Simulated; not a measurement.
# Ge2Fe2Dy, PBE: a self-consistent calculation at fixed positions

Program: an electronic-structure code (development build), plane waves with its own PAW datasets. The cell is strained, with displaced atoms. It was generated, and needn't be a real material.

## Input

Lengths are in Å, energies in eV and positions fractional. Keys for the starting density, mixing and convergence are left out.

```yaml
crystal:
  lattice:
    - [-0.001131, 3.931358, 0.000855]
    - [3.925081, -0.001131, -0.000783]
    - [1.963009, 1.963985, -5.192948]
  atoms:
    - { symbol: Ge, position: [0.352992, 0.414519, 0.255516] }
    - { symbol: Ge, position: [0.661013, 0.624464, 0.809849] }
    - { symbol: Fe, position: [0.750903, 0.283298, 0.502298] }
    - { symbol: Fe, position: [0.233089, 0.815249, 0.418342] }
    - { symbol: Dy, position: [0.047063, 0.048182, 0.97726] }
kpoints:
  mp_grid: { grid: [5, 5, 4], shift: [0.5, 0.5, 0.5] }
magnetization:
  spin_polarized: false
scf:
  occupations: { method: fermi_dirac }
  lower_state_search: "off"
hamiltonian:
  pseudopotentials: { kind: paw }
  xc: pbe
basis:
  ecutwfc: 420
```

## Result

- Free energy: -28152.6663 eV per cell, -5630.5333 eV per atom (its zero depends on the PAW datasets)
- Energy extrapolated to zero smearing: -28152.2213 eV per cell
- Valence electrons: 80
- k-points at the start of the run: 50
- Spin: not polarised

Electrons near each atom are the smooth valence density's integral over a sphere (radii in Å: Ge 1.40, Fe 1.40, Dy 1.40). The spheres may overlap, only waves up to 11 Å⁻¹ are summed, and the values aren't ionic charges.

| Atom | Electrons |
|---|---|
| Ge 1 | 13.89 |
| Ge 2 | 13.26 |
| Fe 3 | 15.82 |
| Fe 4 | 16.14 |
| Dy 5 | 18.00 |

Long-wave Fourier components of the smooth valence density, as its integral over the cell times exp(-iG·r), in electrons:

| h k l | d, Å | Re | Im |
|---|---|---|---|
| 0 0 1 | 5.193 | -5.98 | -5.24 |
| 1 0 0 | 3.677 | 3.01 | -3.61 |
| 1 0 1 | 3.676 | -12.4 | 0.26 |
| 0 1 1 | 3.672 | 3.37 | 2.54 |
| 0 1 0 | 3.671 | -0.66 | -2.98 |
| 1 -1 0 | 2.779 | 9.27 | -6.15 |
| 1 1 1 | 2.777 | 6.15 | -11.6 |
| 1 0 -1 | 2.599 | 27.0 | -3.60 |
| 1 0 2 | 2.598 | 25.3 | 3.95 |
| 0 1 2 | 2.597 | 11.0 | -6.71 |
| 0 0 2 | 2.596 | 11.2 | 18.6 |
| 0 1 -1 | 2.596 | 12.1 | -0.22 |
| 1 -1 -1 | 2.450 | 28.1 | 0.06 |
| 1 -1 1 | 2.449 | 33.3 | 11.0 |

This state isn't known to be the ground state.
